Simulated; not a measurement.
# Te6PdBi, PBE: a self-consistent calculation at fixed positions

Program: an electronic-structure code (development build), plane waves with its own PAW datasets. The cell is a known structure type with other elements put in, then strained and with its atoms displaced. It was generated, and needn't be a real material.

## Input

Lengths are in Å, energies in eV and positions fractional. Keys for the starting density, mixing and convergence are left out.

```yaml
crystal:
  lattice:
    - [3.44248, 6.129941, 0.083422]
    - [-3.629133, 6.237705, -0.139067]
    - [0.267327, -4.152165, 6.324565]
  atoms:
    - { symbol: Te, position: [0.234631, 0.616343, 0.747041] }
    - { symbol: Te, position: [0.93476, 0.250301, 0.783932] }
    - { symbol: Te, position: [0.629906, 0.878974, 0.762606] }
    - { symbol: Te, position: [0.760244, 0.344175, 0.189545] }
    - { symbol: Te, position: [0.127189, 0.777129, 0.275368] }
    - { symbol: Te, position: [0.40238, 0.095254, 0.221907] }
    - { symbol: Pd, position: [0.010271, 0.993909, 0.994288] }
    - { symbol: Bi, position: [0.481743, 0.494461, 0.467566] }
kpoints:
  mp_grid: { grid: [3, 3, 3], shift: [0.0, 0.5, 0.5] }
magnetization:
  spin_polarized: false
scf:
  occupations: { method: fermi_dirac }
  lower_state_search: "off"
hamiltonian:
  pseudopotentials: { kind: paw }
  xc: pbe
basis:
  ecutwfc: 420
```

## Result

- Free energy: -61245.5946 eV per cell, -7655.6993 eV per atom (its zero depends on the PAW datasets)
- Energy extrapolated to zero smearing: -61245.4389 eV per cell
- Valence electrons: 129
- k-points at the start of the run: 14
- Spin: not polarised

Electrons near each atom are the smooth valence density's integral over a sphere (radii in Å: Te 1.40, Pd 1.40, Bi 1.40). The spheres may overlap, only waves up to 11 Å⁻¹ are summed, and the values aren't ionic charges.

| Atom | Electrons |
|---|---|
| Te 1 | 14.04 |
| Te 2 | 13.90 |
| Te 3 | 13.97 |
| Te 4 | 14.11 |
| Te 5 | 14.04 |
| Te 6 | 14.02 |
| Pd 7 | 17.54 |
| Bi 8 | 12.99 |

Long-wave Fourier components of the smooth valence density, as its integral over the cell times exp(-iG·r), in electrons:

| h k l | d, Å | Re | Im |
|---|---|---|---|
| 0 0 1 | 6.296 | 13.0 | -0.94 |
| 1 1 -1 | 5.888 | 3.16 | 0.44 |
| 1 0 0 | 5.851 | 7.33 | -4.65 |
| 0 1 0 | 5.797 | 9.23 | -0.48 |
| 0 1 -1 | 5.338 | 36.3 | -5.18 |
| 1 1 0 | 5.154 | 34.6 | -0.13 |
| 1 0 -1 | 4.982 | 31.2 | -0.22 |
| 1 0 1 | 3.818 | 16.5 | 12.8 |
| 1 1 -2 | 3.767 | 20.5 | -5.43 |
| 0 1 1 | 3.655 | 14.1 | -10.1 |
| 1 2 -1 | 3.606 | -10.3 | 1.90 |
| 1 -1 0 | 3.529 | -9.01 | 3.00 |
| 2 1 -1 | 3.513 | -5.52 | 2.96 |
| 0 1 -2 | 3.317 | 6.92 | -2.70 |

This state isn't known to be the ground state.
